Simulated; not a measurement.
# TmAs, r2SCAN: a self-consistent calculation at fixed positions

Program: an electronic-structure code (development build), plane waves with its own PAW datasets. The cell matches entry 9008750 of the Crystallography Open Database, at 0.996 times its volume per atom.

## Input

Lengths are in Å, energies in eV and positions fractional. Keys for the starting density, mixing and convergence are left out.

```yaml
crystal:
  lattice:
    - [0.0, 2.851418, 2.851418]
    - [2.851418, 0.0, 2.851418]
    - [2.851418, 2.851418, 0.0]
  atoms:
    - { symbol: Tm, position: [0.0, 0.0, 0.0] }
    - { symbol: As, position: [0.5, 0.5, 0.5] }
kpoints:
  mp_grid: { grid: [6, 6, 6], shift: [0.0, 0.0, 0.0] }
magnetization:
  spin_polarized: false
scf:
  occupations: { method: fermi_dirac }
  lower_state_search: "off"
hamiltonian:
  pseudopotentials: { kind: paw }
  xc: r2scan
basis:
  ecutwfc: 500
```

## Result

- Free energy: -17789.4174 eV per cell, -8894.7087 eV per atom (its zero depends on the PAW datasets)
- Energy extrapolated to zero smearing: -17789.2462 eV per cell
- Valence electrons: 38
- k-points at the start of the run: 16
- Spin: not polarised

Electrons near each atom are the smooth valence density's integral over a sphere (radii in Å: Tm 1.40, As 1.40). The spheres may overlap, only waves up to 11 Å⁻¹ are summed, and the values aren't ionic charges.

| Atom | Electrons |
|---|---|
| Tm 1 | 20.83 |
| As 2 | 14.18 |

Long-wave Fourier components of the smooth valence density, as its integral over the cell times exp(-iG·r), in electrons:

| h k l | d, Å | Re | Im |
|---|---|---|---|
| 1 1 1 | 3.292 | 5.79 | 0.00 |
| 0 0 1 | 3.292 | 5.79 | 0.00 |
| 0 1 0 | 3.292 | 5.79 | 0.00 |
| 1 0 0 | 3.292 | 5.79 | 0.00 |
| 0 1 1 | 2.851 | 25.0 | 0.00 |
| 1 0 1 | 2.851 | 25.0 | 0.00 |
| 1 1 0 | 2.851 | 25.0 | 0.00 |
| 1 1 2 | 2.016 | 18.9 | 0.00 |
| 1 -1 0 | 2.016 | 18.9 | 0.00 |
| 0 1 -1 | 2.016 | 18.9 | 0.00 |
| 1 0 -1 | 2.016 | 18.9 | 0.00 |
| 1 2 1 | 2.016 | 18.9 | 0.00 |
| 2 1 1 | 2.016 | 18.9 | 0.00 |
| 0 2 1 | 1.720 | 3.87 | 0.00 |

A later search on this cell and these settings reached a state 15 meV per atom lower, so the state above isn't the ground state.
